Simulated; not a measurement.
# I2CH6MgK2, PBE: a self-consistent calculation at fixed positions

Program: an electronic-structure code (development build), plane waves with its own PAW datasets. The cell is a stack of two films. It was generated, and needn't be a real material.

## Input

Lengths are in Å, energies in eV and positions fractional. Keys for the starting density, mixing and convergence are left out.

```yaml
crystal:
  lattice:
    - [4.262413, -0.006628, -0.047759]
    - [1.663906, 6.883168, 0.06568]
    - [-0.095576, 0.10229, 8.318924]
  atoms:
    - { symbol: I, position: [0.806042, 0.368637, 0.396826] }
    - { symbol: I, position: [0.424997, 0.713525, 0.058514] }
    - { symbol: C, position: [0.774383, 0.079902, 0.348772] }
    - { symbol: H, position: [0.850134, 0.048193, 0.23588] }
    - { symbol: H, position: [0.548006, 0.078784, 0.340362] }
    - { symbol: Mg, position: [0.972806, 0.592904, 0.628329] }
    - { symbol: K, position: [0.333769, 0.948225, 0.79112] }
    - { symbol: K, position: [0.547316, 0.425584, 0.920637] }
    - { symbol: H, position: [0.106831, 0.333353, 0.693423] }
    - { symbol: H, position: [0.845181, 0.864488, 0.559301] }
    - { symbol: H, position: [0.93007, 0.67894, 0.847968] }
    - { symbol: H, position: [0.452259, 0.596642, 0.630118] }
kpoints:
  mp_grid: { grid: [4, 3, 2], shift: [0.0, 0.0, 0.5] }
magnetization:
  spin_polarized: false
scf:
  occupations: { method: fermi_dirac }
  lower_state_search: "off"
hamiltonian:
  pseudopotentials: { kind: paw }
  xc: pbe
basis:
  ecutwfc: 420
```

## Result

- Free energy: -20365.1700 eV per cell, -1697.0975 eV per atom (its zero depends on the PAW datasets)
- Energy extrapolated to zero smearing: -20365.1303 eV per cell
- Valence electrons: 72
- k-points at the start of the run: 12
- Spin: not polarised

Electrons near each atom are the smooth valence density's integral over a sphere (radii in Å: I 1.40, C 1.06, H 0.66, Mg 1.40, K 1.40). The spheres may overlap, only waves up to 11 Å⁻¹ are summed, and the values aren't ionic charges.

| Atom | Electrons |
|---|---|
| I 1 | 15.15 |
| I 2 | 15.35 |
| C 3 | 4.20 |
| H 4 | 0.97 |
| H 5 | 1.05 |
| Mg 6 | 9.07 |
| K 7 | 7.93 |
| K 8 | 8.21 |
| H 9 | 0.63 |
| H 10 | 0.55 |
| H 11 | 0.60 |
| H 12 | 0.63 |

Long-wave Fourier components of the smooth valence density, as its integral over the cell times exp(-iG·r), in electrons:

| h k l | d, Å | Re | Im |
|---|---|---|---|
| 0 0 1 | 8.316 | 0.93 | 1.42 |
| 0 1 0 | 6.884 | -17.2 | 6.83 |
| 0 1 1 | 5.368 | -4.42 | 16.9 |
| 0 1 -1 | 5.240 | 11.2 | 16.5 |
| 0 0 2 | 4.158 | 7.74 | 6.16 |
| 1 0 0 | 4.143 | -7.16 | 7.69 |
| 1 1 0 | 3.986 | 12.4 | -18.3 |
| 1 0 -1 | 3.750 | -35.0 | -18.3 |
| 1 0 1 | 3.668 | -12.5 | -14.3 |
| 1 1 -1 | 3.612 | 15.4 | 7.08 |
| 0 1 2 | 3.598 | 10.4 | 6.51 |
| 1 1 1 | 3.577 | 7.04 | -16.1 |
| 0 1 -2 | 3.521 | -34.2 | 2.49 |
| 0 2 0 | 3.442 | 1.37 | 4.39 |

This state isn't known to be the ground state.
